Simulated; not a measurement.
# Ru2As3Si, a composed functional: a self-consistent calculation at fixed positions

Program: an electronic-structure code (development build), plane waves with its own PAW datasets. The cell is a crystal's, with a point defect. It was generated, and needn't be a real material.

## Input

Lengths are in Å, energies in eV and positions fractional. Keys for the starting density, mixing and convergence are left out.

```yaml
crystal:
  lattice:
    - [5.344023, -0.094531, -0.014312]
    - [-0.107689, 5.970636, -0.084465]
    - [-0.007827, -0.04055, 2.855974]
  atoms:
    - { symbol: Ru, position: [0.004164, 0.997618, 0.968422], spin: 2.0 }
    - { symbol: Ru, position: [0.508329, 0.495559, 0.475569], spin: 2.0 }
    - { symbol: As, position: [0.157431, 0.371562, 0.001607] }
    - { symbol: As, position: [0.844052, 0.62369, 0.947306] }
    - { symbol: Si, position: [0.663917, 0.119417, 0.511574] }
    - { symbol: As, position: [0.329978, 0.863837, 0.480928] }
kpoints:
  mp_grid: { grid: [2, 2, 4], shift: [0, 0, 0] }
magnetization:
  spin_polarized: true
scf:
  occupations: { method: fermi_dirac }
hamiltonian:
  pseudopotentials: { kind: paw }
  xc: { exchange: pbe, correlation: pbe, exx: { coeff: 0.183 } }
basis:
  ecutwfc: 420
```

## Result

The hybrid ran on the mesh above. Its free energy and density were then corrected to a 4×3×6 mesh, by adding the change that a PBE run showed between the two meshes.

- Free energy: -26967.7587 eV per cell, -4494.6264 eV per atom (its zero depends on the PAW datasets)
- Valence electrons: 81
- k-points at the start of the run: 12
- Spin: collinear, with every site's spin moment under 0.01 μB

Electrons near each atom are the smooth valence density's integral over a sphere (radii in Å: Ru 1.40, As 1.40, Si 1.40). The spheres may overlap, only waves up to 11 Å⁻¹ are summed, and the values aren't ionic charges.

| Atom | Electrons |
|---|---|
| Ru 1 | 15.76 |
| Ru 2 | 15.69 |
| As 3 | 14.55 |
| As 4 | 14.63 |
| Si 5 | 3.63 |
| As 6 | 14.50 |

Long-wave Fourier components of the smooth valence density, as its integral over the cell times exp(-iG·r), in electrons:

| h k l | d, Å | Re | Im |
|---|---|---|---|
| 0 1 0 | 5.966 | -7.81 | 7.60 |
| 1 0 0 | 5.341 | 6.73 | -8.75 |
| 1 -1 0 | 4.052 | 15.5 | -3.49 |
| 1 1 0 | 3.910 | 5.21 | -9.69 |
| 0 2 0 | 2.983 | 17.6 | 9.66 |
| 0 0 1 | 2.855 | 8.30 | 2.41 |
| 2 0 0 | 2.671 | 4.69 | 5.93 |
| 1 -2 0 | 2.645 | -23.2 | 6.18 |
| 0 1 -1 | 2.604 | -0.94 | -6.78 |
| 1 2 0 | 2.566 | 23.5 | -2.45 |
| 0 1 1 | 2.547 | -3.70 | -6.28 |
| 1 0 -1 | 2.524 | 33.4 | 1.27 |
| 1 0 1 | 2.511 | 26.6 | 11.0 |
| 2 -1 0 | 2.471 | 18.8 | 7.99 |

This state isn't known to be the ground state.
